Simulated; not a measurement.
# K2Si6RhNa, PBEsol: a self-consistent calculation at fixed positions

Program: an electronic-structure code (development build), plane waves with its own PAW datasets. The cell is a known structure type with other elements put in, at an estimated volume. It was generated, and needn't be a real material.

## Input

Lengths are in Å, energies in eV and positions fractional. Keys for the starting density, mixing and convergence are left out.

```yaml
crystal:
  lattice:
    - [0.0, 4.469201, 4.469201]
    - [4.469201, 0.0, 4.469201]
    - [4.469201, 4.469201, 0.0]
  atoms:
    - { symbol: K, position: [0.25, 0.25, 0.25] }
    - { symbol: K, position: [0.75, 0.75, 0.75] }
    - { symbol: Si, position: [0.762, 0.238, 0.238] }
    - { symbol: Si, position: [0.238, 0.762, 0.238] }
    - { symbol: Si, position: [0.238, 0.762, 0.762] }
    - { symbol: Si, position: [0.762, 0.238, 0.762] }
    - { symbol: Si, position: [0.238, 0.238, 0.762] }
    - { symbol: Si, position: [0.762, 0.762, 0.238] }
    - { symbol: Rh, position: [0.0, 0.0, 0.0] }
    - { symbol: Na, position: [0.5, 0.5, 0.5] }
kpoints:
  mp_grid: { grid: [4, 4, 4], shift: [0.0, 0.0, 0.0] }
magnetization:
  spin_polarized: false
scf:
  occupations: { method: fermi_dirac }
  lower_state_search: "off"
hamiltonian:
  pseudopotentials: { kind: paw }
  xc: pbesol
basis:
  ecutwfc: 420
```

## Result

- Free energy: -14566.0619 eV per cell, -1456.6062 eV per atom (its zero depends on the PAW datasets)
- Energy extrapolated to zero smearing: -14565.9676 eV per cell
- Valence electrons: 68
- k-points at the start of the run: 8
- Spin: not polarised

Electrons near each atom are the smooth valence density's integral over a sphere (radii in Å: K 1.40, Si 1.40, Rh 1.40, Na 1.40). The spheres may overlap, only waves up to 11 Å⁻¹ are summed, and the values aren't ionic charges.

| Atom | Electrons |
|---|---|
| K 1 | 8.02 |
| K 2 | 8.02 |
| Si 3 | 3.49 |
| Si 4 | 3.49 |
| Si 5 | 3.49 |
| Si 6 | 3.49 |
| Si 7 | 3.49 |
| Si 8 | 3.49 |
| Rh 9 | 17.82 |
| Na 10 | 9.37 |

Long-wave Fourier components of the smooth valence density, as its integral over the cell times exp(-iG·r), in electrons:

| h k l | d, Å | Re | Im |
|---|---|---|---|
| 0 0 1 | 5.161 | 7.48 | 0.00 |
| 0 1 0 | 5.161 | 7.48 | 0.00 |
| 1 0 0 | 5.161 | 7.48 | 0.00 |
| 1 1 1 | 5.161 | 7.48 | 0.00 |
| 0 1 1 | 4.469 | 12.5 | 0.00 |
| 1 0 1 | 4.469 | 12.5 | 0.00 |
| 1 1 0 | 4.469 | 12.5 | 0.00 |
| 1 2 1 | 3.160 | 26.2 | 0.00 |
| 2 1 1 | 3.160 | 26.2 | 0.00 |
| 0 1 -1 | 3.160 | 26.2 | 0.00 |
| 1 0 -1 | 3.160 | 26.2 | 0.00 |
| 1 1 2 | 3.160 | 26.2 | 0.00 |
| 1 -1 0 | 3.160 | 26.2 | 0.00 |
| 1 1 -1 | 2.695 | 3.44 | 0.00 |

This state isn't known to be the ground state.
